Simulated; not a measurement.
# In2N2, PBEsol: a self-consistent calculation at fixed positions

Program: an electronic-structure code (development build), plane waves with its own PAW datasets. The cell matches entry 9008869 of the Crystallography Open Database, at 1.034 times its volume per atom.

## Input

Lengths are in Å, energies in eV and positions fractional. Keys for the starting density, mixing and convergence are left out.

```yaml
crystal:
  lattice:
    - [3.572011, 0.0, 0.0]
    - [-1.786005, 3.093455, 0.0]
    - [0.0, 0.0, 5.755861]
  atoms:
    - { symbol: In, position: [0.33333, 0.66667, 0.0] }
    - { symbol: In, position: [0.66666, 0.33333, 0.5] }
    - { symbol: "N", position: [0.33333, 0.66667, 0.385] }
    - { symbol: "N", position: [0.66666, 0.33333, 0.885] }
kpoints:
  mp_grid: { grid: [6, 6, 3], shift: [0.0, 0.0, 0.0] }
magnetization:
  spin_polarized: false
scf:
  occupations: { method: gaussian, width: 0.0228 }
  lower_state_search: "off"
hamiltonian:
  pseudopotentials: { kind: paw }
  xc: pbesol
basis:
  ecutwfc: 420
```

## Result

- Free energy: -11807.7188 eV per cell, -2951.9297 eV per atom (its zero depends on the PAW datasets)
- Energy extrapolated to zero smearing: -11807.7187 eV per cell
- Valence electrons: 36
- k-points at the start of the run: 14
- Spin: not polarised

Electrons near each atom are the smooth valence density's integral over a sphere (radii in Å: In 1.40, N 1.02). The spheres may overlap, only waves up to 11 Å⁻¹ are summed, and the values aren't ionic charges.

| Atom | Electrons |
|---|---|
| In 1 | 11.68 |
| In 2 | 11.68 |
| N 3 | 4.80 |
| N 4 | 4.80 |

Long-wave Fourier components of the smooth valence density, as its integral over the cell times exp(-iG·r), in electrons:

| h k l | d, Å | Re | Im |
|---|---|---|---|
| 0 1 0 | 3.094 | -11.3 | 0.00 |
| 1 0 0 | 3.094 | -11.3 | 0.00 |
| 1 -1 0 | 3.094 | -11.3 | 0.00 |
| 0 0 2 | 2.878 | 15.4 | 6.66 |
| 0 1 1 | 2.725 | 3.63 | 7.86 |
| 0 1 -1 | 2.725 | -3.63 | 7.86 |
| 1 0 1 | 2.725 | -3.63 | -7.86 |
| 1 0 -1 | 2.725 | 3.63 | -7.86 |
| 1 -1 1 | 2.725 | 3.63 | 7.86 |
| 1 -1 -1 | 2.725 | -3.63 | 7.86 |
| 0 1 2 | 2.107 | -5.46 | -2.16 |
| 0 1 -2 | 2.107 | -5.46 | 2.16 |
| 1 0 2 | 2.107 | -5.46 | -2.16 |
| 1 0 -2 | 2.107 | -5.46 | 2.16 |

This state isn't known to be the ground state.
